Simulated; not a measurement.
# Y3C6, r2SCAN: a self-consistent calculation at fixed positions

Program: an electronic-structure code (development build), plane waves with its own PAW datasets. The cell is a slab in vacuum. It was generated, and needn't be a real material.

## Input

Lengths are in Å, energies in eV and positions fractional. Keys for the starting density, mixing and convergence are left out.

```yaml
crystal:
  lattice:
    - [5.293109, 0.0, 0.0]
    - [-2.785013, -6.037932, 0.0]
    - [0.0, 0.0, 20.3850479]
  atoms:
    - { symbol: "Y", position: [0.939222, 0.079635, 0.41697229] }
    - { symbol: "Y", position: [0.619708, 0.443307, 0.48104357] }
    - { symbol: "Y", position: [0.308031, 0.818691, 0.54780846] }
    - { symbol: C, position: [0.150848, 0.503295, 0.45376152] }
    - { symbol: C, position: [0.835484, 0.868748, 0.51865125] }
    - { symbol: C, position: [0.521171, 0.238878, 0.58302772] }
    - { symbol: C, position: [0.406472, 0.021934, 0.44306624] }
    - { symbol: C, position: [0.097028, 0.387658, 0.51014611] }
    - { symbol: C, position: [0.778327, 0.75593, 0.5731517] }
kpoints:
  mp_grid: { grid: [4, 3, 1], shift: [0.5, 0.0, 0.0] }
magnetization:
  spin_polarized: false
scf:
  occupations: { method: fermi_dirac }
  lower_state_search: "off"
hamiltonian:
  pseudopotentials: { kind: paw }
  xc: r2scan
efield:
  axis: 3
  dipole_correction: true
basis:
  ecutwfc: 500
```

## Result

- Free energy: -13078.8415 eV per cell, -1453.2046 eV per atom (its zero depends on the PAW datasets)
- Energy extrapolated to zero smearing: -13078.7858 eV per cell
- Valence electrons: 57
- k-points at the start of the run: 6
- Spin: not polarised

Electrons near each atom are the smooth valence density's integral over a sphere (radii in Å: Y 1.40, C 1.06). The spheres may overlap, only waves up to 11 Å⁻¹ are summed, and the values aren't ionic charges.

| Atom | Electrons |
|---|---|
| Y 1 | 8.73 |
| Y 2 | 8.85 |
| Y 3 | 8.73 |
| C 4 | 4.05 |
| C 5 | 4.18 |
| C 6 | 3.14 |
| C 7 | 3.35 |
| C 8 | 4.00 |
| C 9 | 4.07 |

Long-wave Fourier components of the smooth valence density, as its integral over the cell times exp(-iG·r), in electrons:

| h k l | d, Å | Re | Im |
|---|---|---|---|
| 0 0 1 | 20.385 | -52.7 | -1.42 |
| 0 0 2 | 10.193 | 41.2 | 2.23 |
| 0 0 3 | 6.795 | -26.2 | -2.20 |
| 0 1 0 | 6.038 | 3.23 | 0.36 |
| 0 1 1 | 5.789 | -6.69 | -2.31 |
| 0 1 -1 | 5.789 | 2.70 | 0.87 |
| 0 1 2 | 5.195 | 7.17 | 3.82 |
| 0 1 -2 | 5.195 | -9.60 | -0.71 |
| 0 0 4 | 5.096 | 11.7 | 1.45 |
| 1 -1 0 | 4.888 | 0.99 | -1.12 |
| 1 0 0 | 4.806 | -0.66 | 0.91 |
| 1 -1 1 | 4.753 | 2.98 | -0.59 |
| 1 -1 -1 | 4.753 | -4.33 | 3.06 |
| 1 0 1 | 4.678 | 1.41 | -4.65 |

This state isn't known to be the ground state.
